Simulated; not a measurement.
# NaO2H2, PBE: a self-consistent calculation at fixed positions

Program: an electronic-structure code (development build), plane waves with its own PAW datasets. The cell is a known structure type with other elements put in, at an estimated volume. It was generated, and needn't be a real material.

## Input

Lengths are in Å, energies in eV and positions fractional. Keys for the starting density, mixing and convergence are left out.

```yaml
crystal:
  lattice:
    - [3.389043, 0.0, 0.0]
    - [-1.694521, 2.934999, 0.0]
    - [0.0, 0.0, 4.992303]
  atoms:
    - { symbol: Na, position: [0.0, 0.0, 0.0] }
    - { symbol: O, position: [0.3333, 0.6667, 0.2153] }
    - { symbol: O, position: [0.6667, 0.3333, 0.7847] }
    - { symbol: H, position: [0.3333, 0.6667, 0.4537] }
    - { symbol: H, position: [0.6667, 0.3333, 0.5463] }
kpoints:
  mp_grid: { grid: [6, 6, 4], shift: [0.0, 0.0, 0.5] }
magnetization:
  spin_polarized: false
scf:
  occupations: { method: cold, width: 0.0105 }
  lower_state_search: "off"
hamiltonian:
  pseudopotentials: { kind: paw }
  xc: pbe
basis:
  ecutwfc: 420
```

## Result

- Free energy: -2650.5216 eV per cell, -530.1043 eV per atom (its zero depends on the PAW datasets)
- Energy extrapolated to zero smearing: -2650.5217 eV per cell
- Valence electrons: 23
- k-points at the start of the run: 42
- Spin: not polarised

Electrons near each atom are the smooth valence density's integral over a sphere (radii in Å: Na 1.40, O 0.95, H 0.66). The spheres may overlap, only waves up to 11 Å⁻¹ are summed, and the values aren't ionic charges.

| Atom | Electrons |
|---|---|
| Na 1 | 8.70 |
| O 2 | 5.51 |
| O 3 | 5.51 |
| H 4 | 0.65 |
| H 5 | 0.65 |

Long-wave Fourier components of the smooth valence density, as its integral over the cell times exp(-iG·r), in electrons:

| h k l | d, Å | Re | Im |
|---|---|---|---|
| 0 0 1 | 4.992 | 8.83 | 0.00 |
| 1 0 0 | 2.935 | 1.78 | 0.00 |
| 0 1 0 | 2.935 | 1.78 | 0.00 |
| 1 -1 0 | 2.935 | 1.77 | 0.00 |
| 1 0 1 | 2.530 | -1.03 | 0.00 |
| 1 0 -1 | 2.530 | 12.5 | 0.00 |
| 0 1 1 | 2.530 | 12.5 | 0.00 |
| 0 1 -1 | 2.530 | -1.03 | 0.00 |
| 1 -1 1 | 2.530 | 12.5 | 0.00 |
| 1 -1 -1 | 2.530 | -1.02 | 0.00 |
| 0 0 2 | 2.496 | -0.20 | 0.00 |
| 0 1 2 | 1.901 | 9.08 | 0.00 |
| 0 1 -2 | 1.901 | 5.70 | 0.00 |
| 1 0 2 | 1.901 | 5.70 | 0.00 |

This state isn't known to be the ground state.
